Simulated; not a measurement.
# Si2Y2Pd2, PBE with spin-orbit coupling: a self-consistent calculation at fixed positions

Program: an electronic-structure code (development build), plane waves with its own PAW datasets. The cell is a known structure type with other elements put in, at an estimated volume. It was generated, and needn't be a real material.

## Input

Lengths are in Å, energies in eV and positions fractional. Keys for the starting density, mixing and convergence are left out.

```yaml
crystal:
  lattice:
    - [4.133866, 0.0, 0.0]
    - [-2.066933, 3.580036, 0.0]
    - [0.0, 0.0, 7.274756]
  atoms:
    - { symbol: Si, position: [0.3333, 0.6667, 0.775] }
    - { symbol: Si, position: [0.6666, 0.3333, 0.275] }
    - { symbol: "Y", position: [0.0, 0.0, 0.0] }
    - { symbol: "Y", position: [0.0, 0.0, 0.5] }
    - { symbol: Pd, position: [0.3333, 0.6667, 0.234] }
    - { symbol: Pd, position: [0.6666, 0.3333, 0.734] }
kpoints:
  mp_grid: { grid: [5, 5, 3], shift: [0.0, 0.0, 0.5] }
magnetization:
  noncollinear: true
  spin_orbit: true
scf:
  occupations: { method: fermi_dirac }
hamiltonian:
  pseudopotentials: { kind: paw_fr }
  xc: pbe
basis:
  ecutwfc: 420
```

## Result

- Free energy: -22925.5515 eV per cell, -3820.9252 eV per atom (its zero depends on the PAW datasets)
- Energy extrapolated to zero smearing: -22925.4791 eV per cell
- Valence electrons: 66
- k-points at the start of the run: 24
- Spin: spinor wavefunctions, with every site's spin moment under 0.01 μB

Electrons near each atom are the smooth valence density's integral over a sphere (radii in Å: Si 1.40, Y 1.40, Pd 1.40). The spheres may overlap, only waves up to 11 Å⁻¹ are summed, and the values aren't ionic charges.

| Atom | Electrons |
|---|---|
| Si 1 | 3.71 |
| Si 2 | 3.71 |
| Y 3 | 8.98 |
| Y 4 | 8.98 |
| Pd 5 | 17.64 |
| Pd 6 | 17.64 |

Long-wave Fourier components of the smooth valence density, as the integral over the cell of the density times exp(-iG·r), in electrons:

| h k l | d, Å | Re | Im |
|---|---|---|---|
| 0 0 2 | 3.637 | -16.4 | -4.18 |
| 0 1 0 | 3.580 | -2.20 | 0.00 |
| 1 0 0 | 3.580 | -2.21 | 0.00 |
| 1 -1 0 | 3.580 | -2.21 | 0.00 |
| 0 1 1 | 3.212 | 18.9 | 2.52 |
| 0 1 -1 | 3.212 | -18.9 | 2.52 |
| 1 0 1 | 3.212 | -18.9 | -2.53 |
| 1 0 -1 | 3.212 | 18.9 | -2.51 |
| 1 -1 1 | 3.212 | 18.9 | 2.53 |
| 1 -1 -1 | 3.212 | -18.9 | 2.51 |
| 0 1 2 | 2.551 | 18.9 | 1.78 |
| 0 1 -2 | 2.551 | 18.9 | -1.78 |
| 1 0 2 | 2.551 | 18.9 | 1.79 |
| 1 0 -2 | 2.551 | 18.9 | -1.78 |

This state isn't known to be the ground state.
